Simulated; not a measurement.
# B2Os2Nd, PBEsol: a self-consistent calculation at fixed positions

Program: an electronic-structure code (development build), plane waves with its own PAW datasets. The cell is a known structure type with other elements put in, at an estimated volume. It was generated, and needn't be a real material.

## Input

Lengths are in Å, energies in eV and positions fractional. Keys for the starting density, mixing and convergence are left out.

```yaml
crystal:
  lattice:
    - [0.0, 3.847794, 0.0]
    - [3.847794, 0.0, 0.0]
    - [1.923897, 1.923897, -4.564675]
  atoms:
    - { symbol: B, position: [0.375, 0.375, 0.25] }
    - { symbol: B, position: [0.625, 0.625, 0.75] }
    - { symbol: Os, position: [0.75, 0.25, 0.5] }
    - { symbol: Os, position: [0.25, 0.75, 0.5] }
    - { symbol: Nd, position: [0.0, 0.0, 0.0] }
kpoints:
  mp_grid: { grid: [5, 5, 4], shift: [0.5, 0.5, 0.5] }
magnetization:
  spin_polarized: false
scf:
  occupations: { method: gaussian, width: 0.0199 }
  lower_state_search: "off"
hamiltonian:
  pseudopotentials: { kind: paw }
  xc: pbesol
basis:
  ecutwfc: 420
```

## Result

- Free energy: -30043.1566 eV per cell, -6008.6313 eV per atom (its zero depends on the PAW datasets)
- Energy extrapolated to zero smearing: -30043.1530 eV per cell
- Valence electrons: 52
- k-points at the start of the run: 30
- Spin: not polarised

Electrons near each atom are the smooth valence density's integral over a sphere (radii in Å: B 1.15, Os 1.40, Nd 1.40). The spheres may overlap, only waves up to 11 Å⁻¹ are summed, and the values aren't ionic charges.

| Atom | Electrons |
|---|---|
| B 1 | 2.95 |
| B 2 | 2.95 |
| Os 3 | 15.26 |
| Os 4 | 15.26 |
| Nd 5 | 11.74 |

Long-wave Fourier components of the smooth valence density, as its integral over the cell times exp(-iG·r), in electrons:

| h k l | d, Å | Re | Im |
|---|---|---|---|
| 0 0 1 | 4.565 | -15.0 | 0.00 |
| 0 1 0 | 3.546 | 5.51 | 0.00 |
| 0 1 1 | 3.546 | 5.51 | 0.00 |
| 1 0 0 | 3.546 | 5.51 | 0.00 |
| 1 0 1 | 3.546 | 5.51 | 0.00 |
| 1 1 1 | 2.721 | -8.29 | 0.00 |
| 1 -1 0 | 2.721 | -8.29 | 0.00 |
| 0 1 2 | 2.387 | 5.75 | 0.00 |
| 0 1 -1 | 2.387 | 5.75 | 0.00 |
| 1 0 2 | 2.387 | 5.75 | 0.00 |
| 1 0 -1 | 2.387 | 5.75 | 0.00 |
| 1 1 0 | 2.337 | 17.6 | 0.00 |
| 1 1 2 | 2.337 | 17.6 | 0.00 |
| 1 -1 1 | 2.337 | 17.6 | 0.00 |

This state isn't known to be the ground state.
